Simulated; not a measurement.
# N2Nb2, revPBE: a self-consistent calculation at fixed positions

Program: an electronic-structure code (development build), plane waves with its own PAW datasets. The cell is strained, with displaced atoms. It was generated, and needn't be a real material.

## Input

Lengths are in Å, energies in eV and positions fractional. Keys for the starting density, mixing and convergence are left out.

```yaml
crystal:
  lattice:
    - [2.880877, -0.008119, 0.0225]
    - [-1.44747, 2.539979, -0.02134]
    - [0.041997, -0.021746, 5.518088]
  atoms:
    - { symbol: "N", position: [0.975924, 0.008708, 0.994339] }
    - { symbol: "N", position: [0.0246, 0.011803, 0.48413] }
    - { symbol: Nb, position: [0.334116, 0.688634, 0.23929] }
    - { symbol: Nb, position: [0.680433, 0.327646, 0.759992] }
kpoints:
  mp_grid: { grid: [7, 7, 3], shift: [0.5, 0.0, 0.0] }
magnetization:
  spin_polarized: false
scf:
  occupations: { method: fermi_dirac }
  lower_state_search: "off"
hamiltonian:
  pseudopotentials: { kind: paw }
  xc: revpbe
basis:
  ecutwfc: 420
```

## Result

- Free energy: -9888.2618 eV per cell, -2472.0655 eV per atom (its zero depends on the PAW datasets)
- Energy extrapolated to zero smearing: -9888.2483 eV per cell
- Valence electrons: 36
- k-points at the start of the run: 74
- Spin: not polarised

Electrons near each atom are the smooth valence density's integral over a sphere (radii in Å: N 1.02, Nb 1.40). The spheres may overlap, only waves up to 11 Å⁻¹ are summed, and the values aren't ionic charges.

| Atom | Electrons |
|---|---|
| N 1 | 5.23 |
| N 2 | 5.08 |
| Nb 3 | 12.06 |
| Nb 4 | 11.97 |

Long-wave Fourier components of the smooth valence density, as its integral over the cell times exp(-iG·r), in electrons:

| h k l | d, Å | Re | Im |
|---|---|---|---|
| 0 0 1 | 5.518 | 1.37 | -0.29 |
| 0 0 2 | 2.759 | -6.13 | 0.82 |
| 0 1 0 | 2.536 | 1.15 | -0.13 |
| 1 -1 0 | 2.511 | -0.90 | 0.34 |
| 1 0 0 | 2.499 | 0.64 | 0.22 |
| 0 1 -1 | 2.311 | -8.82 | 0.68 |
| 1 -1 1 | 2.300 | 7.01 | 0.65 |
| 0 1 1 | 2.297 | 8.26 | -0.52 |
| 1 0 1 | 2.284 | -8.54 | 1.02 |
| 1 -1 -1 | 2.271 | -7.65 | 0.88 |
| 1 0 -1 | 2.268 | 7.92 | 0.58 |
| 0 1 -2 | 1.874 | 5.65 | -0.86 |
| 1 -1 2 | 1.873 | 8.23 | 0.77 |
| 1 0 2 | 1.861 | 5.86 | 0.45 |

This state isn't known to be the ground state.
